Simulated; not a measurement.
# Li2Ru2Ge8, PBE: a self-consistent calculation at fixed positions

Program: an electronic-structure code (development build), plane waves with its own PAW datasets. The cell is a known structure type with other elements put in, then strained and with its atoms displaced. It was generated, and needn't be a real material.

## Input

Lengths are in Å, energies in eV and positions fractional. Keys for the starting density, mixing and convergence are left out.

```yaml
crystal:
  lattice:
    - [-0.201997, 5.967245, -0.077248]
    - [6.082993, -0.201997, 0.088407]
    - [2.864241, 2.949255, -5.275825]
  atoms:
    - { symbol: Li, position: [0.988243, 0.001576, 0.992223] }
    - { symbol: Li, position: [0.462435, 0.453142, 0.02816] }
    - { symbol: Ru, position: [0.278109, 0.246596, 0.472047] }
    - { symbol: Ru, position: [0.779463, 0.748249, 0.493846] }
    - { symbol: Ge, position: [0.712055, 0.527983, 0.26669] }
    - { symbol: Ge, position: [0.5361, 0.054181, 0.228334] }
    - { symbol: Ge, position: [0.010176, 0.235583, 0.277918] }
    - { symbol: Ge, position: [0.163338, 0.736722, 0.255099] }
    - { symbol: Ge, position: [0.753956, 0.261456, 0.766347] }
    - { symbol: Ge, position: [0.006834, 0.780174, 0.750523] }
    - { symbol: Ge, position: [0.455376, 0.981167, 0.709685] }
    - { symbol: Ge, position: [0.288263, 0.467104, 0.75735] }
kpoints:
  mp_grid: { grid: [4, 4, 4], shift: [0.5, 0.5, 0.0] }
magnetization:
  spin_polarized: false
scf:
  occupations: { method: fermi_dirac }
  lower_state_search: "off"
hamiltonian:
  pseudopotentials: { kind: paw }
  xc: pbe
basis:
  ecutwfc: 420
```

## Result

- Free energy: -46526.6390 eV per cell, -3877.2199 eV per atom (its zero depends on the PAW datasets)
- Energy extrapolated to zero smearing: -46526.5594 eV per cell
- Valence electrons: 150
- k-points at the start of the run: 32
- Spin: not polarised

Electrons near each atom are the smooth valence density's integral over a sphere (radii in Å: Li 1.40, Ru 1.40, Ge 1.40). The spheres may overlap, only waves up to 11 Å⁻¹ are summed, and the values aren't ionic charges.

| Atom | Electrons |
|---|---|
| Li 1 | 3.35 |
| Li 2 | 3.44 |
| Ru 3 | 15.48 |
| Ru 4 | 15.45 |
| Ge 5 | 13.12 |
| Ge 6 | 13.06 |
| Ge 7 | 13.08 |
| Ge 8 | 13.18 |
| Ge 9 | 12.97 |
| Ge 10 | 12.99 |
| Ge 11 | 13.03 |
| Ge 12 | 12.93 |

Long-wave Fourier components of the smooth valence density, as its integral over the cell times exp(-iG·r), in electrons:

| h k l | d, Å | Re | Im |
|---|---|---|---|
| 0 1 0 | 5.327 | 1.39 | -3.92 |
| 0 0 1 | 5.279 | -25.2 | -3.31 |
| 1 0 1 | 5.242 | 4.02 | -3.93 |
| 0 1 1 | 5.201 | -3.45 | 0.52 |
| 1 0 0 | 5.135 | 1.74 | -0.60 |
| 1 -1 0 | 4.400 | -2.26 | -13.8 |
| 1 1 1 | 4.117 | 4.06 | 8.28 |
| 1 -1 1 | 3.445 | -19.8 | 1.27 |
| 1 -1 -1 | 3.319 | -14.1 | 7.17 |
| 1 1 0 | 3.250 | -12.9 | 10.8 |
| 1 1 2 | 3.243 | -17.8 | 1.99 |
| 0 1 -1 | 3.082 | 1.03 | -3.07 |
| 1 0 2 | 3.062 | -2.53 | 11.0 |
| 0 2 1 | 3.035 | -1.65 | 5.18 |

This state isn't known to be the ground state.
